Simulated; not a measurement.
# Os2H6, r2SCAN: a self-consistent calculation at fixed positions

Program: an electronic-structure code (development build), plane waves with its own PAW datasets. The cell is a known structure type with other elements put in, at an estimated volume. It was generated, and needn't be a real material.

## Input

Lengths are in Å, energies in eV and positions fractional. Keys for the starting density, mixing and convergence are left out.

```yaml
crystal:
  lattice:
    - [4.106079, 0.0, 0.0]
    - [0.0, 4.106079, 0.0]
    - [0.0, 0.0, 4.106079]
  atoms:
    - { symbol: Os, position: [0.0, 0.0, 0.0] }
    - { symbol: Os, position: [0.5, 0.5, 0.5] }
    - { symbol: H, position: [0.25, 0.0, 0.5] }
    - { symbol: H, position: [0.5, 0.75, 0.0] }
    - { symbol: H, position: [0.75, 0.0, 0.5] }
    - { symbol: H, position: [0.5, 0.25, 0.0] }
    - { symbol: H, position: [0.0, 0.5, 0.75] }
    - { symbol: H, position: [0.0, 0.5, 0.25] }
kpoints:
  mp_grid: { grid: [5, 5, 5], shift: [0.5, 0.5, 0.5] }
magnetization:
  spin_polarized: false
scf:
  occupations: { method: fermi_dirac }
  lower_state_search: "off"
hamiltonian:
  pseudopotentials: { kind: paw }
  xc: r2scan
basis:
  ecutwfc: 500
```

## Result

- Free energy: -22880.1699 eV per cell, -2860.0212 eV per atom (its zero depends on the PAW datasets)
- Energy extrapolated to zero smearing: -22880.1155 eV per cell
- Valence electrons: 38
- k-points at the start of the run: 10
- Spin: not polarised

Electrons near each atom are the smooth valence density's integral over a sphere (radii in Å: Os 1.40, H 0.66). The spheres may overlap, only waves up to 11 Å⁻¹ are summed, and the values aren't ionic charges.

| Atom | Electrons |
|---|---|
| Os 1 | 14.27 |
| Os 2 | 14.27 |
| H 3 | 0.52 |
| H 4 | 0.52 |
| H 5 | 0.52 |
| H 6 | 0.52 |
| H 7 | 0.52 |
| H 8 | 0.52 |

Long-wave Fourier components of the smooth valence density, as its integral over the cell times exp(-iG·r), in electrons:

| h k l | d, Å | Re | Im |
|---|---|---|---|
| 0 1 1 | 2.903 | 16.2 | 0.00 |
| 0 1 -1 | 2.903 | 16.2 | 0.00 |
| 1 0 1 | 2.903 | 16.2 | 0.00 |
| 1 0 -1 | 2.903 | 16.2 | 0.00 |
| 1 1 0 | 2.903 | 16.2 | 0.00 |
| 1 -1 0 | 2.903 | 16.2 | 0.00 |
| 0 0 2 | 2.053 | 11.6 | 0.00 |
| 0 2 0 | 2.053 | 11.6 | 0.00 |
| 2 0 0 | 2.053 | 11.6 | 0.00 |
| 0 1 2 | 1.836 | 1.21 | 0.00 |
| 0 1 -2 | 1.836 | 1.21 | 0.00 |
| 0 2 1 | 1.836 | -1.21 | 0.00 |
| 0 2 -1 | 1.836 | -1.21 | 0.00 |
| 1 0 2 | 1.836 | -1.21 | 0.00 |

This state isn't known to be the ground state.
